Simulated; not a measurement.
# Cu2Yb2As4, PBE: a self-consistent calculation at fixed positions

Program: an electronic-structure code (development build), plane waves with its own PAW datasets. The cell matches entry 1536173 of the Crystallography Open Database, at 0.979 times its volume per atom.

## Input

Lengths are in Å, energies in eV and positions fractional. Keys for the starting density, mixing and convergence are left out.

```yaml
crystal:
  lattice:
    - [3.815438, 0.0, 0.0]
    - [0.0, 3.815438, 0.0]
    - [0.0, 0.0, 9.675642]
  atoms:
    - { symbol: Cu, position: [0.75, 0.25, 0.5] }
    - { symbol: Cu, position: [0.25, 0.75, 0.5] }
    - { symbol: Yb, position: [0.25, 0.25, 0.23624] }
    - { symbol: Yb, position: [0.75, 0.75, 0.76376] }
    - { symbol: As, position: [0.75, 0.25, 0.0] }
    - { symbol: As, position: [0.25, 0.75, 0.0] }
    - { symbol: As, position: [0.75, 0.75, 0.33484] }
    - { symbol: As, position: [0.25, 0.25, 0.66516] }
kpoints:
  mp_grid: { grid: [5, 5, 2], shift: [0.5, 0.5, 0.0] }
magnetization:
  spin_polarized: false
scf:
  occupations: { method: fermi_dirac }
  lower_state_search: "off"
hamiltonian:
  pseudopotentials: { kind: paw }
  xc: pbe
basis:
  ecutwfc: 420
```

## Result

- Free energy: -60270.0578 eV per cell, -7533.7572 eV per atom (its zero depends on the PAW datasets)
- Energy extrapolated to zero smearing: -60269.9221 eV per cell
- Valence electrons: 146
- k-points at the start of the run: 12
- Spin: not polarised

Electrons near each atom are the smooth valence density's integral over a sphere (radii in Å: Cu 1.40, Yb 1.40, As 1.40). The spheres may overlap, only waves up to 11 Å⁻¹ are summed, and the values aren't ionic charges.

| Atom | Electrons |
|---|---|
| Cu 1 | 18.79 |
| Cu 2 | 18.79 |
| Yb 3 | 22.18 |
| Yb 4 | 22.18 |
| As 5 | 14.14 |
| As 6 | 14.14 |
| As 7 | 14.32 |
| As 8 | 14.32 |

Long-wave Fourier components of the smooth valence density, as its integral over the cell times exp(-iG·r), in electrons:

| h k l | d, Å | Re | Im |
|---|---|---|---|
| 0 0 1 | 9.676 | -18.8 | 0.00 |
| 0 0 2 | 4.838 | 6.95 | 0.00 |
| 0 1 1 | 3.549 | -16.6 | 0.00 |
| 0 1 -1 | 3.549 | 16.6 | 0.00 |
| 1 0 1 | 3.549 | -16.6 | 0.00 |
| 1 0 -1 | 3.549 | 16.6 | 0.00 |
| 0 0 3 | 3.225 | 3.14 | 0.00 |
| 0 1 2 | 2.996 | -23.2 | 0.00 |
| 0 1 -2 | 2.996 | 23.2 | 0.00 |
| 1 0 2 | 2.996 | -23.2 | 0.00 |
| 1 0 -2 | 2.996 | 23.2 | 0.00 |
| 1 1 0 | 2.698 | -2.94 | 0.00 |
| 1 -1 0 | 2.698 | 2.94 | 0.00 |
| 1 1 1 | 2.599 | -2.28 | 0.00 |

This state isn't known to be the ground state.
